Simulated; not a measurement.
# Pd2Ti2, r2SCAN: a self-consistent calculation at fixed positions

Program: an electronic-structure code (development build), plane waves with its own PAW datasets. The cell is a known structure type with other elements put in, at an estimated volume. It was generated, and needn't be a real material.

## Input

Lengths are in Å, energies in eV and positions fractional. Keys for the starting density, mixing and convergence are left out.

```yaml
crystal:
  lattice:
    - [3.889173, 0.0, 0.0]
    - [0.0, 3.889173, 0.0]
    - [0.0, 0.0, 2.89384]
  atoms:
    - { symbol: Pd, position: [0.0, 0.5, 0.5] }
    - { symbol: Pd, position: [0.5, 0.0, 0.5] }
    - { symbol: Ti, position: [0.0, 0.0, 0.0] }
    - { symbol: Ti, position: [0.5, 0.5, 0.0] }
kpoints:
  mp_grid: { grid: [5, 5, 6], shift: [0.0, 0.0, 0.0] }
magnetization:
  spin_polarized: false
scf:
  occupations: { method: fermi_dirac }
  lower_state_search: "off"
hamiltonian:
  pseudopotentials: { kind: paw }
  xc: r2scan
basis:
  ecutwfc: 500
```

## Result

- Free energy: -18976.5594 eV per cell, -4744.1399 eV per atom (its zero depends on the PAW datasets)
- Energy extrapolated to zero smearing: -18976.4780 eV per cell
- Valence electrons: 60
- k-points at the start of the run: 24
- Spin: not polarised

Electrons near each atom are the smooth valence density's integral over a sphere (radii in Å: Pd 1.40, Ti 1.40). The spheres may overlap, only waves up to 11 Å⁻¹ are summed, and the values aren't ionic charges.

| Atom | Electrons |
|---|---|
| Pd 1 | 18.42 |
| Pd 2 | 18.42 |
| Ti 3 | 12.22 |
| Ti 4 | 12.22 |

Long-wave Fourier components of the smooth valence density, as its integral over the cell times exp(-iG·r), in electrons:

| h k l | d, Å | Re | Im |
|---|---|---|---|
| 0 0 1 | 2.894 | -8.27 | 0.00 |
| 1 1 0 | 2.750 | -7.93 | 0.00 |
| 1 -1 0 | 2.750 | -7.93 | 0.00 |
| 1 1 1 | 1.994 | 24.3 | 0.00 |
| 1 1 -1 | 1.994 | 24.3 | 0.00 |
| 1 -1 1 | 1.994 | 24.3 | 0.00 |
| 1 -1 -1 | 1.994 | 24.3 | 0.00 |
| 0 2 0 | 1.945 | 23.4 | 0.00 |
| 2 0 0 | 1.945 | 23.4 | 0.00 |
| 0 2 1 | 1.614 | -2.93 | 0.00 |
| 0 2 -1 | 1.614 | -2.93 | 0.00 |
| 2 0 1 | 1.614 | -2.93 | 0.00 |
| 2 0 -1 | 1.614 | -2.93 | 0.00 |
| 0 0 2 | 1.447 | 13.2 | 0.00 |

This state isn't known to be the ground state.
